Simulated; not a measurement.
# SbSc, PBEsol with spin-orbit coupling: a self-consistent calculation at fixed positions

Program: an electronic-structure code (development build), plane waves with its own PAW datasets. The cell is a known structure type with other elements put in, then strained and with its atoms displaced. It was generated, and needn't be a real material.

## Input

Lengths are in Å, energies in eV and positions fractional. Keys for the starting density, mixing and convergence are left out.

```yaml
crystal:
  lattice:
    - [-0.035673, 2.817685, 2.859215]
    - [2.763612, -0.010067, 2.833608]
    - [2.793281, 2.821748, -0.039736]
  atoms:
    - { symbol: Sb, position: [0.534338, 0.494202, 0.469344] }
    - { symbol: Sc, position: [0.997918, 0.000718, 0.997282] }
kpoints:
  mp_grid: { grid: [6, 6, 6], shift: [0.0, 0.0, 0.5] }
magnetization:
  noncollinear: true
  spin_orbit: true
scf:
  occupations: { method: fermi_dirac, width: 0.0187 }
hamiltonian:
  pseudopotentials: { kind: paw_fr }
  xc: pbesol
basis:
  ecutwfc: 420
```

## Result

- Free energy: -8523.6958 eV per cell, -4261.8479 eV per atom (its zero depends on the PAW datasets)
- Energy extrapolated to zero smearing: -8523.6954 eV per cell
- Valence electrons: 26
- k-points at the start of the run: 108
- Spin: spinor wavefunctions, with every site's spin moment under 0.01 μB

Electrons near each atom are the smooth valence density's integral over a sphere (radii in Å: Sb 1.40, Sc 1.40). The spheres may overlap, only waves up to 11 Å⁻¹ are summed, and the values aren't ionic charges.

| Atom | Electrons |
|---|---|
| Sb 1 | 13.43 |
| Sc 2 | 9.67 |

Long-wave Fourier components of the smooth valence density, as the integral over the cell of the density times exp(-iG·r), in electrons:

| h k l | d, Å | Re | Im |
|---|---|---|---|
| 0 0 1 | 3.294 | -2.65 | -1.74 |
| 1 0 0 | 3.288 | -2.60 | 2.16 |
| 0 1 0 | 3.249 | -2.79 | -0.38 |
| 1 1 1 | 3.233 | -2.78 | 0.05 |
| 1 1 0 | 2.866 | 14.5 | -1.47 |
| 1 0 1 | 2.825 | 14.4 | -0.02 |
| 0 1 1 | 2.796 | 14.0 | 1.98 |
| 1 0 -1 | 2.025 | 9.56 | -2.36 |
| 0 1 -1 | 2.017 | 9.93 | -1.00 |
| 2 1 1 | 2.007 | 9.83 | -1.02 |
| 1 -1 0 | 1.989 | 9.63 | -1.37 |
| 1 1 2 | 1.985 | 9.66 | 1.35 |
| 1 2 1 | 1.978 | 9.75 | 0.37 |
| 1 1 -1 | 1.735 | -1.19 | 1.72 |

This state isn't known to be the ground state.
